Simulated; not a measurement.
# B2Fe2Ho, PBE: a self-consistent calculation at fixed positions

Program: an electronic-structure code (development build), plane waves with its own PAW datasets. The cell is strained, with displaced atoms. It was generated, and needn't be a real material.

## Input

Lengths are in Å, energies in eV and positions fractional. Keys for the starting density, mixing and convergence are left out.

```yaml
crystal:
  lattice:
    - [0.009831, 3.554724, 0.008389]
    - [3.636221, 0.009831, 0.012914]
    - [1.805771, 1.771068, -4.820097]
  atoms:
    - { symbol: B, position: [0.386655, 0.348853, 0.260517] }
    - { symbol: B, position: [0.615045, 0.580063, 0.779607] }
    - { symbol: Fe, position: [0.762803, 0.250794, 0.505853] }
    - { symbol: Fe, position: [0.269711, 0.785595, 0.489762] }
    - { symbol: Ho, position: [0.007107, 0.019475, 0.983659] }
kpoints:
  mp_grid: { grid: [5, 5, 4], shift: [0.0, 0.0, 0.0] }
magnetization:
  spin_polarized: false
scf:
  occupations: { method: fermi_dirac }
  lower_state_search: "off"
hamiltonian:
  pseudopotentials: { kind: paw }
  xc: pbe
basis:
  ecutwfc: 420
```

## Result

- Free energy: -20590.6779 eV per cell, -4118.1356 eV per atom (its zero depends on the PAW datasets)
- Energy extrapolated to zero smearing: -20590.2852 eV per cell
- Valence electrons: 59
- k-points at the start of the run: 51
- Spin: not polarised

Electrons near each atom are the smooth valence density's integral over a sphere (radii in Å: B 1.15, Fe 1.40, Ho 1.40). The spheres may overlap, only waves up to 11 Å⁻¹ are summed, and the values aren't ionic charges.

| Atom | Electrons |
|---|---|
| B 1 | 2.86 |
| B 2 | 2.72 |
| Fe 3 | 16.12 |
| Fe 4 | 16.12 |
| Ho 5 | 19.06 |

Long-wave Fourier components of the smooth valence density, as its integral over the cell times exp(-iG·r), in electrons:

| h k l | d, Å | Re | Im |
|---|---|---|---|
| 0 0 1 | 4.831 | -10.3 | 1.36 |
| 0 1 0 | 3.411 | 14.9 | -2.69 |
| 0 1 1 | 3.395 | 10.9 | -0.39 |
| 1 0 0 | 3.341 | 11.6 | -0.58 |
| 1 0 1 | 3.331 | 11.6 | 1.21 |
| 1 1 1 | 2.549 | -6.15 | 3.60 |
| 1 -1 0 | 2.535 | -6.62 | 0.18 |
| 0 1 -1 | 2.419 | 9.05 | -1.73 |
| 0 0 2 | 2.415 | 29.0 | 3.35 |
| 0 1 2 | 2.402 | 12.7 | 0.91 |
| 1 0 -1 | 2.392 | 13.7 | -1.69 |
| 1 0 2 | 2.381 | 13.8 | 1.39 |
| 1 1 0 | 2.262 | 28.8 | -5.73 |
| 1 1 2 | 2.247 | 28.8 | -3.13 |

This state isn't known to be the ground state.
